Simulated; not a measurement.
# TiNaF2, PBE0: a self-consistent calculation at fixed positions

Program: an electronic-structure code (development build), plane waves with its own PAW datasets. The cell is a known structure type with other elements put in, then strained and with its atoms displaced. It was generated, and needn't be a real material.

## Input

Lengths are in Å, energies in eV and positions fractional. Keys for the starting density, mixing and convergence are left out.

```yaml
crystal:
  lattice:
    - [1.552988, 2.637066, -0.001069]
    - [-1.558423, 2.640204, 0.006946]
    - [-1.572461, 0.887821, 6.19572]
  atoms:
    - { symbol: Ti, position: [0.001799, 0.997599, 0.003032], spin: 1.0 }
    - { symbol: Na, position: [0.478279, 0.987283, 0.516472], spin: 0.0 }
    - { symbol: F, position: [0.23116, 0.457423, 0.812152], spin: 0.0 }
    - { symbol: F, position: [0.729578, 0.572444, 0.183785], spin: 0.0 }
kpoints:
  mp_grid: { grid: [4, 4, 2], shift: [0, 0, 0] }
magnetization:
  spin_polarized: true
scf:
  occupations: { method: cold, width: 0.0201 }
hamiltonian:
  pseudopotentials: { kind: paw }
  xc: pbe0
basis:
  ecutwfc: 420
```

## Result

The hybrid ran on the mesh above. Its free energy and density were then corrected to a 7×7×3 mesh, by adding the change that a PBE run showed between the two meshes.

- Free energy: -5604.3454 eV per cell, -1401.0864 eV per atom (its zero depends on the PAW datasets)
- Valence electrons: 35
- k-points at the start of the run: 20
- Spin: collinear
- Total spin moment of the cell: about 2.7 μB

Electrons near each atom are the smooth valence density's integral over a sphere (radii in Å: Ti 1.40, Na 1.40, F 0.96). The spheres may overlap, only waves up to 11 Å⁻¹ are summed, and the values aren't ionic charges. The spin moments are the program's own, from other spheres that don't overlap.

| Atom | Electrons | Spin moment, μB |
|---|---|---|
| Ti 1 | 11.31 | 1.36 |
| Na 2 | 8.36 | 0.01 |
| F 3 | 6.80 | 0.05 |
| F 4 | 6.81 | 0.05 |

Long-wave Fourier components of the smooth valence density, as its integral over the cell times exp(-iG·r), in electrons:

| h k l | d, Å | Re | Im |
|---|---|---|---|
| 0 0 1 | 6.191 | 7.44 | 0.70 |
| 0 0 2 | 3.095 | 6.50 | -1.87 |
| 0 1 1 | 2.657 | 0.05 | 0.16 |
| 1 0 0 | 2.649 | 0.48 | -0.94 |
| 1 1 0 | 2.612 | -2.95 | -1.42 |
| 1 0 -1 | 2.575 | 3.43 | 0.50 |
| 0 1 0 | 2.573 | 3.44 | 1.48 |
| 1 1 1 | 2.540 | 2.67 | 0.17 |
| 0 1 2 | 2.328 | 20.1 | -1.45 |
| 1 0 1 | 2.316 | 20.1 | 1.17 |
| 1 1 -1 | 2.292 | 18.1 | 2.07 |
| 1 0 -2 | 2.176 | -6.04 | -2.38 |
| 0 1 -1 | 2.169 | -6.02 | -0.19 |
| 1 1 2 | 2.153 | -3.98 | -0.44 |

This state isn't known to be the ground state. A hybrid can settle in a wrong state on a partly filled d or f shell, so these values are doubtful.
